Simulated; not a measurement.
# KBeN3O6, r2SCAN: a self-consistent calculation at fixed positions

Program: an electronic-structure code (development build), plane waves with its own PAW datasets. The cell is a known structure type with other elements put in, at an estimated volume. It was generated, and needn't be a real material.

## Input

Lengths are in Å, energies in eV and positions fractional. Keys for the starting density, mixing and convergence are left out.

```yaml
crystal:
  lattice:
    - [5.144862, 0.0, 0.0]
    - [0.0, 5.144862, 0.0]
    - [0.0, 0.0, 5.144862]
  atoms:
    - { symbol: K, position: [0.0, 0.0, 0.0] }
    - { symbol: Be, position: [0.5, 0.5, 0.5] }
    - { symbol: "N", position: [0.0, 0.5, 0.5] }
    - { symbol: "N", position: [0.5, 0.0, 0.5] }
    - { symbol: "N", position: [0.5, 0.5, 0.0] }
    - { symbol: O, position: [0.0, 0.24, 0.5] }
    - { symbol: O, position: [0.0, 0.76, 0.5] }
    - { symbol: O, position: [0.5, 0.0, 0.24] }
    - { symbol: O, position: [0.5, 0.0, 0.76] }
    - { symbol: O, position: [0.24, 0.5, 0.0] }
    - { symbol: O, position: [0.76, 0.5, 0.0] }
kpoints:
  mp_grid: { grid: [4, 4, 4], shift: [0.5, 0.5, 0.5] }
magnetization:
  spin_polarized: false
scf:
  occupations: { method: fermi_dirac }
  lower_state_search: "off"
hamiltonian:
  pseudopotentials: { kind: paw }
  xc: r2scan
basis:
  ecutwfc: 500
```

## Result

- Free energy: -6176.5108 eV per cell, -561.5010 eV per atom (its zero depends on the PAW datasets)
- Energy extrapolated to zero smearing: -6176.3056 eV per cell
- Valence electrons: 62
- k-points at the start of the run: 4
- Spin: not polarised

Electrons near each atom are the smooth valence density's integral over a sphere (radii in Å: K 1.40, Be 1.31, N 1.02, O 0.95). The spheres may overlap, only waves up to 11 Å⁻¹ are summed, and the values aren't ionic charges.

| Atom | Electrons |
|---|---|
| K 1 | 7.85 |
| Be 2 | 1.05 |
| N 3 | 5.38 |
| N 4 | 5.38 |
| N 5 | 5.38 |
| O 6 | 5.69 |
| O 7 | 5.69 |
| O 8 | 5.69 |
| O 9 | 5.69 |
| O 10 | 5.69 |
| O 11 | 5.69 |

Long-wave Fourier components of the smooth valence density, as its integral over the cell times exp(-iG·r), in electrons:

| h k l | d, Å | Re | Im |
|---|---|---|---|
| 0 0 1 | 5.145 | 2.46 | 0.00 |
| 0 1 0 | 5.145 | 2.46 | 0.00 |
| 1 0 0 | 5.145 | 2.46 | 0.00 |
| 0 1 1 | 3.638 | -6.63 | 0.00 |
| 0 1 -1 | 3.638 | -6.63 | 0.00 |
| 1 0 1 | 3.638 | -6.63 | 0.00 |
| 1 0 -1 | 3.638 | -6.63 | 0.00 |
| 1 1 0 | 3.638 | -6.63 | 0.00 |
| 1 -1 0 | 3.638 | -6.63 | 0.00 |
| 1 1 1 | 2.970 | 12.1 | 0.00 |
| 1 1 -1 | 2.970 | 12.1 | 0.00 |
| 1 -1 1 | 2.970 | 12.1 | 0.00 |
| 1 -1 -1 | 2.970 | 12.1 | 0.00 |
| 0 0 2 | 2.572 | 19.9 | 0.00 |

This state isn't known to be the ground state.
